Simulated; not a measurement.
# CoFe, PBEsol: a self-consistent calculation at fixed positions

Program: an electronic-structure code (development build), plane waves with its own PAW datasets. The cell is a known structure type with other elements put in, at an estimated volume, with no exact symmetry. It was generated, and needn't be a real material.

## Input

Lengths are in Å, energies in eV and positions fractional. Keys for the starting density, mixing and convergence are left out.

```yaml
crystal:
  lattice:
    - [2.53393287, 0.01595223, 0.02854646]
    - [-1.25597523, 2.23328449, 0.00399537]
    - [-0.12485534, 0.03983489, 4.1552225]
  atoms:
    - { symbol: Co, position: [0.346568106, 0.700172875, 0.253959554], spin: 1.94, spin_axis: [0.0, 0.0, 1.0] }
    - { symbol: Fe, position: [0.644182182, 0.290233415, 0.737931155], spin: 2.58, spin_axis: [1.0, 0.0, 0.0] }
kpoints:
  mp_grid: { grid: [8, 8, 4], shift: [0.0, 0.0, 0.0] }
magnetization:
  noncollinear: true
  spin_orbit: false
scf:
  occupations: { method: fermi_dirac }
hamiltonian:
  pseudopotentials: { kind: paw }
  xc: pbesol
basis:
  ecutwfc: 420
```

## Result

The moments were held by a constraint that the input above leaves out: spin_locking {"lock_directions": true}.

- Free energy: -9541.3778 eV per cell, -4770.6889 eV per atom (its zero depends on the PAW datasets)
- Energy extrapolated to zero smearing: -9541.3169 eV per cell
- Valence electrons: 33
- k-points at the start of the run: 132
- Spin: spinor wavefunctions
- Total spin moment of the cell: about (2.2, 0.0, 1.4) μB

Electrons near each atom are the smooth valence density's integral over a sphere (radii in Å: Co 1.39, Fe 1.40). The spheres may overlap, only waves up to 11 Å⁻¹ are summed, and the values aren't ionic charges. The spin moments are the program's own, under a smooth weight round each atom that overlaps its neighbours', so an atom can show some of a neighbour's spin and they needn't add up to the total.

| Atom | Electrons | Spin moment (x, y, z), μB |
|---|---|---|
| Co 1 | 16.88 | 0.02, 0.00, 1.36 |
| Fe 2 | 15.88 | 2.20, 0.00, 0.00 |

Long-wave Fourier components of the smooth valence density, as its integral over the cell times exp(-iG·r), in electrons:

| h k l | d, Å | Re | Im |
|---|---|---|---|
| 0 0 1 | 4.156 | -1.37 | -1.14 |
| 0 1 0 | 2.241 | -5.51 | 0.97 |
| 1 0 0 | 2.217 | -11.6 | -1.28 |
| 1 -1 0 | 2.195 | -11.7 | 0.95 |
| 0 0 2 | 2.078 | -18.4 | -0.82 |
| 0 1 1 | 1.987 | 17.2 | 1.23 |
| 1 0 -1 | 1.962 | 14.6 | -0.59 |
| 1 -1 -1 | 1.961 | -13.4 | -0.40 |
| 0 1 -1 | 1.958 | -16.5 | -0.46 |
| 1 0 1 | 1.950 | -13.5 | 0.00 |
| 1 -1 1 | 1.921 | 14.1 | 1.00 |
| 0 1 2 | 1.537 | 2.54 | -0.90 |
| 1 -1 -2 | 1.528 | 9.05 | -1.30 |
| 1 0 -2 | 1.522 | 6.77 | 0.82 |
